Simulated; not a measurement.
# Al2HgS4, PBE: a self-consistent calculation at fixed positions

Program: an electronic-structure code (development build), plane waves with its own PAW datasets. The cell matches entry 1537365 of the Crystallography Open Database, at 0.988 times its volume per atom.

## Input

Lengths are in Å, energies in eV and positions fractional. Keys for the starting density, mixing and convergence are left out.

```yaml
crystal:
  lattice:
    - [0.0, 5.464964, 0.0]
    - [5.464964, 0.0, 0.0]
    - [2.732482, 2.732482, -5.108467]
  atoms:
    - { symbol: Al, position: [0.5, 0.5, 0.0] }
    - { symbol: Hg, position: [0.0, 0.0, 0.0] }
    - { symbol: Al, position: [0.75, 0.25, 0.5] }
    - { symbol: S, position: [0.397, 0.417, 0.726] }
    - { symbol: S, position: [0.583, 0.123, 0.274] }
    - { symbol: S, position: [0.877, 0.857, 0.726] }
    - { symbol: S, position: [0.143, 0.603, 0.274] }
kpoints:
  mp_grid: { grid: [4, 4, 4], shift: [0.0, 0.0, 0.0] }
magnetization:
  spin_polarized: false
scf:
  occupations: { method: fermi_dirac }
  lower_state_search: "off"
hamiltonian:
  pseudopotentials: { kind: paw }
  xc: pbe
basis:
  ecutwfc: 420
```

## Result

- Free energy: -18502.3349 eV per cell, -2643.1907 eV per atom (its zero depends on the PAW datasets)
- Energy extrapolated to zero smearing: -18502.3349 eV per cell
- Valence electrons: 50
- k-points at the start of the run: 14
- Spin: not polarised

Electrons near each atom are the smooth valence density's integral over a sphere (radii in Å: Al 1.40, Hg 1.40, S 1.32). The spheres may overlap, only waves up to 11 Å⁻¹ are summed, and the values aren't ionic charges.

| Atom | Electrons |
|---|---|
| Al 1 | 2.50 |
| Hg 2 | 18.65 |
| Al 3 | 2.29 |
| S 4 | 5.43 |
| S 5 | 5.43 |
| S 6 | 5.43 |
| S 7 | 5.43 |

Long-wave Fourier components of the smooth valence density, as its integral over the cell times exp(-iG·r), in electrons:

| h k l | d, Å | Re | Im |
|---|---|---|---|
| 0 0 1 | 5.109 | 13.9 | 0.00 |
| 0 1 0 | 4.819 | 13.4 | -0.60 |
| 0 1 1 | 4.819 | 13.4 | 0.60 |
| 1 0 0 | 4.819 | 13.4 | 0.60 |
| 1 0 1 | 4.819 | 13.4 | -0.60 |
| 1 1 1 | 3.864 | 14.9 | 0.00 |
| 1 -1 0 | 3.864 | 14.9 | 0.00 |
| 1 1 0 | 3.082 | 13.8 | 10.8 |
| 1 -1 1 | 3.082 | 13.8 | 10.8 |
| 1 -1 -1 | 3.082 | 13.8 | -10.8 |
| 1 1 2 | 3.082 | 13.8 | -10.8 |
| 0 1 2 | 2.890 | 12.8 | -0.58 |
| 0 1 -1 | 2.890 | 12.8 | 0.58 |
| 1 0 2 | 2.890 | 12.8 | 0.58 |

This state isn't known to be the ground state.
